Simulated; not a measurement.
# BaSb2O5, r2SCAN with spin-orbit coupling: a self-consistent calculation at fixed positions

Program: an electronic-structure code (development build), plane waves with its own PAW datasets. The cell is a crystal's, with a point defect. It was generated, and needn't be a real material.

## Input

Lengths are in Å, energies in eV and positions fractional. Keys for the starting density, mixing and convergence are left out.

```yaml
crystal:
  lattice:
    - [2.591189, 4.492669, 0.036307]
    - [-2.629188, 4.514607, 0.012254]
    - [0.026124, 0.030451, 5.606574]
  atoms:
    - { symbol: Ba, position: [0.000159, 0.997099, 0.01092] }
    - { symbol: Sb, position: [0.335293, 0.326022, 0.496309] }
    - { symbol: Sb, position: [0.670157, 0.668888, 0.503176] }
    - { symbol: O, position: [0.994448, 0.382082, 0.314471] }
    - { symbol: O, position: [0.60814, 0.001362, 0.31496] }
    - { symbol: O, position: [0.013476, 0.606754, 0.684692] }
    - { symbol: O, position: [0.609536, 0.388169, 0.686199] }
    - { symbol: O, position: [0.381561, 0.006002, 0.681113] }
kpoints:
  mp_grid: { grid: [4, 4, 3], shift: [0.0, 0.5, 0.5] }
magnetization:
  noncollinear: true
  spin_orbit: true
scf:
  occupations: { method: methfessel_paxton, width: 0.0711 }
hamiltonian:
  pseudopotentials: { kind: paw_fr }
  xc: r2scan
basis:
  ecutwfc: 500
```

## Result

- Free energy: -21770.3866 eV per cell, -2721.2983 eV per atom (its zero depends on the PAW datasets)
- Energy extrapolated to zero smearing: -21770.3866 eV per cell
- Valence electrons: 70
- k-points at the start of the run: 24
- Spin: spinor wavefunctions, with every site's spin moment under 0.01 μB

Electrons near each atom are the smooth valence density's integral over a sphere (radii in Å: Ba 1.40, Sb 1.40, O 0.95). The spheres may overlap, only waves up to 11 Å⁻¹ are summed, and the values aren't ionic charges.

| Atom | Electrons |
|---|---|
| Ba 1 | 7.34 |
| Sb 2 | 14.43 |
| Sb 3 | 14.23 |
| O 4 | 5.88 |
| O 5 | 5.92 |
| O 6 | 5.89 |
| O 7 | 5.86 |
| O 8 | 5.92 |

Long-wave Fourier components of the smooth valence density, as its integral over the cell times exp(-iG·r), in electrons:

| h k l | d, Å | Re | Im |
|---|---|---|---|
| 0 0 1 | 5.606 | -28.9 | 4.51 |
| 0 1 0 | 4.533 | -6.42 | -4.05 |
| 1 1 0 | 4.503 | -16.5 | 0.05 |
| 1 0 0 | 4.500 | -6.89 | 2.99 |
| 1 0 1 | 3.533 | 18.0 | -4.54 |
| 1 1 1 | 3.530 | 18.4 | 4.40 |
| 0 1 -1 | 3.530 | 17.4 | 5.50 |
| 0 1 1 | 3.520 | 11.0 | -2.29 |
| 1 1 -1 | 3.492 | 18.7 | -4.09 |
| 1 0 -1 | 3.486 | 11.6 | 2.40 |
| 0 0 2 | 2.803 | 4.69 | -3.44 |
| 1 2 0 | 2.612 | 9.28 | -2.27 |
| 1 -1 0 | 2.610 | 6.13 | -4.40 |
| 2 1 0 | 2.593 | 10.4 | 2.43 |

This state isn't known to be the ground state.
